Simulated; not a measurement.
# SeRb2Cl6Nd, PBE: a self-consistent calculation at fixed positions

Program: an electronic-structure code (development build), plane waves with its own PAW datasets. The cell is a crystal's, with a point defect. It was generated, and needn't be a real material.

## Input

Lengths are in Å, energies in eV and positions fractional. Keys for the starting density, mixing and convergence are left out.

```yaml
crystal:
  lattice:
    - [0.028323, 5.055104, 4.987552]
    - [5.027639, -0.016113, 5.031988]
    - [5.057517, 5.129418, -0.045991]
  atoms:
    - { symbol: Se, position: [0.995428, 0.983677, 0.995427] }
    - { symbol: Rb, position: [0.256684, 0.253078, 0.267797] }
    - { symbol: Rb, position: [0.754938, 0.727757, 0.759021] }
    - { symbol: Cl, position: [0.765065, 0.229015, 0.245065] }
    - { symbol: Cl, position: [0.24817, 0.748616, 0.241447] }
    - { symbol: Cl, position: [0.226476, 0.76615, 0.783665] }
    - { symbol: Cl, position: [0.756127, 0.247111, 0.771252] }
    - { symbol: Cl, position: [0.225, 0.226561, 0.790016] }
    - { symbol: Cl, position: [0.763823, 0.771542, 0.223012] }
    - { symbol: Nd, position: [0.456131, 0.499795, 0.501649] }
kpoints:
  mp_grid: { grid: [3, 3, 3], shift: [0.5, 0.5, 0.5] }
magnetization:
  spin_polarized: false
scf:
  occupations: { method: fermi_dirac }
  lower_state_search: "off"
hamiltonian:
  pseudopotentials: { kind: paw }
  xc: pbe
basis:
  ecutwfc: 420
```

## Result

- Free energy: -25820.0155 eV per cell, -2582.0016 eV per atom (its zero depends on the PAW datasets)
- Energy extrapolated to zero smearing: -25819.6786 eV per cell
- Valence electrons: 90
- k-points at the start of the run: 14
- Spin: not polarised

Electrons near each atom are the smooth valence density's integral over a sphere (radii in Å: Se 1.40, Rb 1.40, Cl 1.28, Nd 1.40). The spheres may overlap, only waves up to 11 Å⁻¹ are summed, and the values aren't ionic charges.

| Atom | Electrons |
|---|---|
| Se 1 | 15.48 |
| Rb 2 | 7.45 |
| Rb 3 | 7.45 |
| Cl 4 | 6.29 |
| Cl 5 | 6.39 |
| Cl 6 | 6.39 |
| Cl 7 | 6.31 |
| Cl 8 | 6.35 |
| Cl 9 | 6.33 |
| Nd 10 | 11.79 |

Long-wave Fourier components of the smooth valence density, as its integral over the cell times exp(-iG·r), in electrons:

| h k l | d, Å | Re | Im |
|---|---|---|---|
| 0 0 1 | 5.893 | 7.66 | 0.27 |
| 0 1 0 | 5.847 | 4.94 | 1.30 |
| 1 1 1 | 5.822 | 8.17 | -0.87 |
| 1 0 0 | 5.779 | 6.53 | -2.40 |
| 1 0 1 | 5.099 | 21.7 | 4.88 |
| 1 1 0 | 5.032 | 22.0 | 4.30 |
| 0 1 1 | 5.028 | 22.3 | 2.09 |
| 0 1 -1 | 3.614 | 21.8 | 2.53 |
| 1 1 2 | 3.601 | 21.1 | 4.34 |
| 1 -1 0 | 3.560 | 21.1 | 0.73 |
| 1 0 -1 | 3.557 | 21.8 | 1.39 |
| 1 2 1 | 3.557 | 20.8 | 5.20 |
| 2 1 1 | 3.550 | 19.9 | 5.36 |
| 1 0 2 | 3.092 | 6.32 | -1.01 |

This state isn't known to be the ground state.
